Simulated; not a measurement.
# MgCo2C2, r2SCAN: a self-consistent calculation at fixed positions

Program: an electronic-structure code (development build), plane waves with its own PAW datasets. The cell is disordered. It was generated, and needn't be a real material.

## Input

Lengths are in Å, energies in eV and positions fractional. Keys for the starting density, mixing and convergence are left out.

```yaml
crystal:
  lattice:
    - [3.42526, 0.109787, 0.151397]
    - [0.439977, 3.443824, -0.55276]
    - [-0.032371, 0.059745, 4.060928]
  atoms:
    - { symbol: Mg, position: [0.722823, 0.791921, 0.455658] }
    - { symbol: Co, position: [0.753013, 0.173456, 0.013147] }
    - { symbol: Co, position: [0.282429, 0.696862, 0.997007] }
    - { symbol: C, position: [0.116808, 0.266167, 0.381922] }
    - { symbol: C, position: [0.266852, 0.158133, 0.756152] }
kpoints:
  mp_grid: { grid: [5, 5, 5], shift: [0.5, 0.0, 0.0] }
magnetization:
  spin_polarized: false
scf:
  occupations: { method: fermi_dirac }
  lower_state_search: "off"
hamiltonian:
  pseudopotentials: { kind: paw }
  xc: r2scan
basis:
  ecutwfc: 500
```

## Result

- Free energy: -12688.8108 eV per cell, -2537.7622 eV per atom (its zero depends on the PAW datasets)
- Energy extrapolated to zero smearing: -12688.7414 eV per cell
- Valence electrons: 52
- k-points at the start of the run: 63
- Spin: not polarised

Electrons near each atom are the smooth valence density's integral over a sphere (radii in Å: Mg 1.40, Co 1.39, C 1.06). The spheres may overlap, only waves up to 11 Å⁻¹ are summed, and the values aren't ionic charges.

| Atom | Electrons |
|---|---|
| Mg 1 | 9.73 |
| Co 2 | 17.52 |
| Co 3 | 17.29 |
| C 4 | 3.73 |
| C 5 | 3.93 |

Long-wave Fourier components of the smooth valence density, as its integral over the cell times exp(-iG·r), in electrons:

| h k l | d, Å | Re | Im |
|---|---|---|---|
| 0 0 1 | 4.012 | 18.7 | -2.19 |
| 0 1 0 | 3.436 | 4.95 | 3.33 |
| 1 0 0 | 3.386 | -2.09 | 3.45 |
| 0 1 -1 | 2.830 | -0.99 | -4.43 |
| 1 0 1 | 2.667 | 1.98 | -6.23 |
| 1 1 0 | 2.626 | 12.2 | 5.17 |
| 1 0 -1 | 2.515 | -6.03 | -4.20 |
| 0 1 1 | 2.434 | 1.08 | -3.83 |
| 1 1 -1 | 2.270 | 26.2 | 5.76 |
| 1 -1 0 | 2.243 | -10.7 | 13.3 |
| 1 1 1 | 2.130 | 25.9 | 6.41 |
| 1 -1 1 | 2.084 | -20.2 | 6.21 |
| 0 0 2 | 2.006 | 22.7 | 3.23 |
| 0 1 -2 | 1.859 | 5.12 | 6.00 |

This state isn't known to be the ground state.
